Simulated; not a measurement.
# SbMn2Na3O6, PBE: a self-consistent calculation at fixed positions

Program: an electronic-structure code (development build), plane waves with its own PAW datasets. The cell is strained, with displaced atoms. It was generated, and needn't be a real material.

## Input

Lengths are in Å, energies in eV and positions fractional. Keys for the starting density, mixing and convergence are left out.

```yaml
crystal:
  lattice:
    - [2.822105, 4.811364, 0.050282]
    - [2.663315, -4.719448, 0.250268]
    - [1.560759, 0.144979, -5.164698]
  atoms:
    - { symbol: Sb, position: [0.994685, 0.994754, 0.994406] }
    - { symbol: Mn, position: [0.653947, 0.320507, 0.00068] }
    - { symbol: Mn, position: [0.327879, 0.679632, 0.00617] }
    - { symbol: Na, position: [0.499101, 0.512813, 0.487283] }
    - { symbol: Na, position: [0.825593, 0.155998, 0.492364] }
    - { symbol: Na, position: [0.160476, 0.831235, 0.507582] }
    - { symbol: O, position: [0.62797, 0.931416, 0.215845] }
    - { symbol: O, position: [0.054487, 0.382527, 0.790962] }
    - { symbol: O, position: [0.360853, 0.0494, 0.800336] }
    - { symbol: O, position: [0.943196, 0.641431, 0.196432] }
    - { symbol: O, position: [0.768031, 0.782673, 0.796813] }
    - { symbol: O, position: [0.229192, 0.229654, 0.214436] }
  symmetry: { detect: false, time_reversal: true }
kpoints:
  mp_grid: { grid: [4, 4, 4], shift: [0.5, 0.5, 0.0] }
magnetization:
  spin_polarized: true
scf:
  occupations: { method: fermi_dirac, width: 0.0218 }
  lower_state_search: "off"
hamiltonian:
  pseudopotentials: { kind: paw }
  xc: pbe
basis:
  ecutwfc: 420
```

## Result

- Free energy: -22148.2521 eV per cell, -1845.6877 eV per atom (its zero depends on the PAW datasets)
- Energy extrapolated to zero smearing: -22148.2521 eV per cell
- Valence electrons: 108
- k-points at the start of the run: 32
- Spin: collinear
- Total spin moment of the cell: about 0.0 μB

Electrons near each atom are the smooth valence density's integral over a sphere (radii in Å: Sb 1.40, Mn 1.40, Na 1.40, O 0.95). The spheres may overlap, only waves up to 11 Å⁻¹ are summed, and the values aren't ionic charges. The spin moments are the program's own, from other spheres that don't overlap.

| Atom | Electrons | Spin moment, μB |
|---|---|---|
| Sb 1 | 14.26 | 0.00 |
| Mn 2 | 14.22 | -3.99 |
| Mn 3 | 14.31 | 4.00 |
| Na 4 | 8.45 | 0.00 |
| Na 5 | 8.65 | 0.00 |
| Na 6 | 8.60 | 0.00 |
| O 7 | 5.74 | 0.00 |
| O 8 | 5.68 | 0.00 |
| O 9 | 5.76 | 0.00 |
| O 10 | 5.75 | 0.01 |
| O 11 | 5.84 | 0.00 |
| O 12 | 5.73 | 0.00 |

Long-wave Fourier components of the smooth valence density, as its integral over the cell times exp(-iG·r), in electrons:

| h k l | d, Å | Re | Im |
|---|---|---|---|
| 0 0 1 | 5.238 | 23.2 | -0.91 |
| 1 -1 0 | 4.760 | 0.72 | 0.14 |
| 1 0 0 | 4.697 | 2.71 | -0.25 |
| 0 1 0 | 4.615 | 5.54 | 2.42 |
| 1 0 1 | 3.981 | 0.74 | 1.09 |
| 0 1 1 | 3.825 | 1.54 | 1.13 |
| 1 -1 1 | 3.605 | -1.51 | -3.06 |
| 1 -1 -1 | 3.446 | -3.15 | -1.04 |
| 0 1 -1 | 3.188 | -0.26 | -0.74 |
| 1 0 -1 | 3.155 | -1.79 | -1.99 |
| 2 -1 0 | 2.752 | 4.59 | 1.28 |
| 1 -2 0 | 2.703 | 6.68 | -0.13 |
| 1 1 0 | 2.668 | 23.1 | 2.26 |
| 1 1 1 | 2.643 | 6.70 | 0.70 |

This state isn't known to be the ground state.
